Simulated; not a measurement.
# Ge2Li2Al2, r2SCAN: a self-consistent calculation at fixed positions

Program: an electronic-structure code (development build), plane waves with its own PAW datasets. The cell is strained, with displaced atoms. It was generated, and needn't be a real material.

## Input

Lengths are in Å, energies in eV and positions fractional. Keys for the starting density, mixing and convergence are left out.

```yaml
crystal:
  lattice:
    - [-3.057814, 5.995968, 3.015236]
    - [2.962299, -0.030787, 2.981295]
    - [2.974797, 2.978118, -0.043285]
  atoms:
    - { symbol: Ge, position: [0.248387, 0.750687, 0.46874] }
    - { symbol: Ge, position: [0.753545, 0.249667, 0.510255] }
    - { symbol: Li, position: [0.338007, 0.09973, 0.805762] }
    - { symbol: Li, position: [0.87683, 0.618031, 0.757662] }
    - { symbol: Al, position: [0.1491, 0.358181, 0.247816] }
    - { symbol: Al, position: [0.597275, 0.880122, 0.249573] }
kpoints:
  mp_grid: { grid: [3, 5, 5], shift: [0.5, 0.5, 0.5] }
magnetization:
  spin_polarized: false
scf:
  occupations: { method: cold, width: 0.0989 }
  lower_state_search: "off"
hamiltonian:
  pseudopotentials: { kind: paw }
  xc: r2scan
basis:
  ecutwfc: 500
```

## Result

- Free energy: -10098.3735 eV per cell, -1683.0622 eV per atom (its zero depends on the PAW datasets)
- Energy extrapolated to zero smearing: -10098.3732 eV per cell
- Valence electrons: 40
- k-points at the start of the run: 38
- Spin: not polarised

Electrons near each atom are the smooth valence density's integral over a sphere (radii in Å: Ge 1.40, Li 1.40, Al 1.40). The spheres may overlap, only waves up to 11 Å⁻¹ are summed, and the values aren't ionic charges.

| Atom | Electrons |
|---|---|
| Ge 1 | 13.38 |
| Ge 2 | 13.10 |
| Li 3 | 2.96 |
| Li 4 | 2.86 |
| Al 5 | 2.09 |
| Al 6 | 2.04 |

Long-wave Fourier components of the smooth valence density, as the integral over the cell of the density times exp(-iG·r), in electrons:

| h k l | d, Å | Re | Im |
|---|---|---|---|
| 1 0 0 | 6.981 | 0.41 | -0.80 |
| 0 1 0 | 3.620 | 0.33 | 0.14 |
| 1 0 1 | 3.618 | -3.45 | -0.08 |
| 0 1 1 | 3.577 | 2.89 | -0.26 |
| 2 0 0 | 3.490 | -22.0 | 2.49 |
| 0 0 1 | 3.483 | -20.1 | 0.83 |
| 1 -1 0 | 3.464 | -21.0 | -2.31 |
| 1 1 1 | 3.417 | -20.7 | -3.66 |
| 1 1 0 | 3.011 | 15.0 | -0.97 |
| 2 0 1 | 2.995 | 14.6 | 0.95 |
| 1 -1 -1 | 2.992 | 14.9 | -2.12 |
| 1 0 -1 | 2.779 | 1.78 | -1.00 |
| 2 -1 0 | 2.759 | -0.88 | -0.59 |
| 2 1 1 | 2.730 | -3.13 | -0.54 |

This state isn't known to be the ground state.
